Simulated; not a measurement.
# OC2SeH4, r2SCAN: a self-consistent calculation at fixed positions

Program: an electronic-structure code (development build), plane waves with its own PAW datasets. The system is an isolated atom, molecule or cluster in a periodic box.

## Input

Lengths are in Å, energies in eV and positions fractional. Keys for the starting density, mixing and convergence are left out.

```yaml
crystal:
  lattice:
    - [13.952555, 0.0, 0.0]
    - [0.0, 15.366219, 0.0]
    - [0.0, 0.0, 13.35743]
  atoms:
    - { symbol: O, position: [0.406436987, 0.547372924, 0.526395848] }
    - { symbol: C, position: [0.483670307, 0.49034538, 0.504499172] }
    - { symbol: C, position: [0.481383108, 0.410410778, 0.534029999] }
    - { symbol: Se, position: [0.593563013, 0.535640201, 0.424545316] }
    - { symbol: H, position: [0.434633899, 0.592337502, 0.563974385] }
    - { symbol: H, position: [0.538620949, 0.369045542, 0.518245947] }
    - { symbol: H, position: [0.423260932, 0.386629809, 0.575454684] }
    - { symbol: H, position: [0.564429087, 0.630954458, 0.428701039] }
kpoints:
  mp_grid: { grid: [1, 1, 1], shift: [0.0, 0.0, 0.0] }
magnetization:
  spin_polarized: false
scf:
  occupations: { method: gaussian, width: 0.0175 }
  lower_state_search: "off"
hamiltonian:
  pseudopotentials: { kind: paw }
  xc: r2scan
basis:
  ecutwfc: 500
```

## Result

- Free energy: -6611.7242 eV per cell, -826.4655 eV per atom (its zero depends on the PAW datasets)
- Energy extrapolated to zero smearing: -6611.7242 eV per cell
- Valence electrons: 34
- k-points at the start of the run: 1
- Spin: not polarised

Electrons near each atom are the smooth valence density's integral over a sphere (radii in Å: O 0.95, C 1.06, Se 1.40, H 0.66). The spheres may overlap, only waves up to 11 Å⁻¹ are summed, and the values aren't ionic charges.

| Atom | Electrons |
|---|---|
| O 1 | 5.99 |
| C 2 | 4.61 |
| C 3 | 4.80 |
| Se 4 | 15.19 |
| H 5 | 1.13 |
| H 6 | 0.93 |
| H 7 | 0.91 |
| H 8 | 0.66 |

Long-wave Fourier components of the smooth valence density, as its integral over the cell times exp(-iG·r), in electrons:

| h k l | d, Å | Re | Im |
|---|---|---|---|
| 0 1 0 | 15.366 | -31.2 | 2.75 |
| 1 0 0 | 13.953 | -29.2 | 4.29 |
| 0 0 1 | 13.357 | -31.0 | -4.78 |
| 1 1 0 | 10.330 | 25.3 | -6.01 |
| 1 -1 0 | 10.330 | 28.1 | -2.35 |
| 0 1 1 | 10.081 | 30.6 | 2.41 |
| 0 1 -1 | 10.081 | 26.2 | -7.07 |
| 1 0 1 | 9.649 | 31.6 | 0.41 |
| 1 0 -1 | 9.649 | 21.8 | -7.06 |
| 1 1 1 | 8.171 | -29.8 | 2.04 |
| 1 1 -1 | 8.171 | -16.8 | 7.47 |
| 1 -1 1 | 8.171 | -28.3 | -2.99 |
| 1 -1 -1 | 8.171 | -22.8 | 6.50 |
| 0 2 0 | 7.683 | 24.0 | -5.78 |

This state isn't known to be the ground state.
